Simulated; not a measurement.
# IrCoO2, HSE06: a self-consistent calculation at fixed positions

Program: an electronic-structure code (development build), plane waves with its own PAW datasets. The cell is a known structure type with other elements put in, then strained and with its atoms displaced. It was generated, and needn't be a real material.

## Input

Lengths are in Å, energies in eV and positions fractional. Keys for the starting density, mixing and convergence are left out.

```yaml
crystal:
  lattice:
    - [1.370038, 2.42479, 0.051354]
    - [-1.478315, 2.487304, 0.083358]
    - [-0.030953, -1.474431, 6.068774]
  atoms:
    - { symbol: Ir, position: [0.067156, 0.981654, 0.007535], spin: 1.0 }
    - { symbol: Co, position: [0.500662, 0.491356, 0.481653], spin: 3.0 }
    - { symbol: O, position: [0.157282, 0.093729, 0.345309] }
    - { symbol: O, position: [0.813203, 0.963284, 0.664295] }
kpoints:
  mp_grid: { grid: [5, 4, 2], shift: [0, 0, 0] }
magnetization:
  spin_polarized: true
scf:
  occupations: { method: fermi_dirac }
hamiltonian:
  pseudopotentials: { kind: paw }
  xc: hse06
basis:
  ecutwfc: 420
```

## Result

The hybrid ran on the mesh above. Its free energy and density were then corrected to a 7×7×3 mesh, by adding the change that a PBE run showed between the two meshes.

- Free energy: -18193.1105 eV per cell, -4548.2776 eV per atom (its zero depends on the PAW datasets)
- Valence electrons: 46
- k-points at the start of the run: 22
- Spin: collinear
- Total spin moment of the cell: about -0.1 μB

Electrons near each atom are the smooth valence density's integral over a sphere (radii in Å: Ir 1.40, Co 1.39, O 0.95). The spheres may overlap, only waves up to 11 Å⁻¹ are summed, and the values aren't ionic charges. The spin moments are the program's own, from other spheres that don't overlap.

| Atom | Electrons | Spin moment, μB |
|---|---|---|
| Ir 1 | 15.83 | -0.06 |
| Co 2 | 18.07 | 0.01 |
| O 3 | 5.85 | 0.00 |
| O 4 | 5.72 | -0.01 |

Long-wave Fourier components of the smooth valence density, as its integral over the cell times exp(-iG·r), in electrons:

| h k l | d, Å | Re | Im |
|---|---|---|---|
| 0 0 1 | 6.106 | -6.71 | -2.26 |
| 0 0 2 | 3.053 | 18.5 | 2.08 |
| 0 1 0 | 2.501 | 3.60 | -0.98 |
| 1 1 -1 | 2.413 | 2.26 | -1.53 |
| 1 1 0 | 2.401 | 18.7 | -1.79 |
| 1 0 0 | 2.398 | -0.63 | -2.73 |
| 0 1 -1 | 2.392 | 17.1 | 0.73 |
| 1 0 -1 | 2.331 | 20.9 | -3.47 |
| 0 1 1 | 2.243 | 11.5 | 3.44 |
| 1 0 1 | 2.145 | 9.24 | -2.19 |
| 1 1 -2 | 2.115 | 9.90 | -2.94 |
| 1 1 1 | 2.090 | -9.57 | -3.14 |
| 0 0 3 | 2.035 | 2.88 | -4.74 |
| 0 1 -2 | 2.028 | -8.31 | 3.47 |

This state isn't known to be the ground state. A hybrid can settle in a wrong state on a partly filled d or f shell, so these values are doubtful.
